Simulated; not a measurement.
# NaNiN2F11, r2SCAN: a self-consistent calculation at fixed positions

Program: an electronic-structure code (development build), plane waves with its own PAW datasets. The cell is a known structure type with other elements put in, at an estimated volume. It was generated, and needn't be a real material.

## Input

Lengths are in Å, energies in eV and positions fractional. Keys for the starting density, mixing and convergence are left out.

```yaml
crystal:
  lattice:
    - [4.41894, 3.276653, 0.0]
    - [4.41894, -3.276653, 0.0]
    - [3.34626, 0.0, -6.788527]
  atoms:
    - { symbol: Na, position: [0.0, 0.0, 0.0] }
    - { symbol: Ni, position: [0.0, 0.0, 0.5] }
    - { symbol: "N", position: [0.50626, 0.50626, 0.76292] }
    - { symbol: "N", position: [0.49374, 0.49374, 0.23708] }
    - { symbol: F, position: [0.5, 0.5, 0.5] }
    - { symbol: F, position: [0.3281, 0.6719, 0.0] }
    - { symbol: F, position: [0.6719, 0.3281, 0.0] }
    - { symbol: F, position: [0.2454, 0.2454, 0.351] }
    - { symbol: F, position: [0.7546, 0.7546, 0.649] }
    - { symbol: F, position: [0.2671, 0.2671, 0.8907] }
    - { symbol: F, position: [0.7329, 0.7329, 0.1093] }
    - { symbol: F, position: [0.2215, 0.8121, 0.6846] }
    - { symbol: F, position: [0.1879, 0.7785, 0.3154] }
    - { symbol: F, position: [0.7785, 0.1879, 0.3154] }
    - { symbol: F, position: [0.8121, 0.2215, 0.6846] }
kpoints:
  mp_grid: { grid: [4, 4, 3], shift: [0.0, 0.0, 0.5] }
magnetization:
  spin_polarized: false
scf:
  occupations: { method: fermi_dirac, width: 0.0342 }
  lower_state_search: "off"
hamiltonian:
  pseudopotentials: { kind: paw }
  xc: r2scan
basis:
  ecutwfc: 500
```

## Result

- Free energy: -16983.2110 eV per cell, -1132.2141 eV per atom (its zero depends on the PAW datasets)
- Energy extrapolated to zero smearing: -16983.2021 eV per cell
- Valence electrons: 114
- k-points at the start of the run: 17
- Spin: not polarised

Electrons near each atom are the smooth valence density's integral over a sphere (radii in Å: Na 1.40, Ni 1.38, N 1.02, F 0.96). The spheres may overlap, only waves up to 11 Å⁻¹ are summed, and the values aren't ionic charges.

| Atom | Electrons |
|---|---|
| Na 1 | 8.51 |
| Ni 2 | 17.56 |
| N 3 | 3.82 |
| N 4 | 3.82 |
| F 5 | 6.48 |
| F 6 | 6.50 |
| F 7 | 6.50 |
| F 8 | 6.57 |
| F 9 | 6.57 |
| F 10 | 6.49 |
| F 11 | 6.49 |
| F 12 | 6.56 |
| F 13 | 6.56 |
| F 14 | 6.56 |
| F 15 | 6.56 |

Long-wave Fourier components of the smooth valence density, as its integral over the cell times exp(-iG·r), in electrons:

| h k l | d, Å | Re | Im |
|---|---|---|---|
| 0 0 1 | 6.788 | -9.20 | 0.00 |
| 0 1 0 | 5.051 | 9.26 | 0.00 |
| 1 0 0 | 5.051 | 9.26 | 0.00 |
| 0 1 1 | 4.742 | -13.9 | 0.00 |
| 1 0 1 | 4.742 | -13.9 | 0.00 |
| 1 1 1 | 4.365 | -9.46 | 0.00 |
| 1 1 0 | 3.964 | 46.4 | 0.00 |
| 0 1 -1 | 3.596 | -9.39 | 0.00 |
| 1 0 -1 | 3.596 | -9.39 | 0.00 |
| 1 1 2 | 3.436 | 12.7 | 0.00 |
| 0 0 2 | 3.394 | 15.2 | 0.00 |
| 0 1 2 | 3.277 | 32.1 | 0.00 |
| 1 0 2 | 3.277 | 32.1 | 0.00 |
| 1 -1 0 | 3.277 | 29.5 | 0.00 |

This state isn't known to be the ground state.
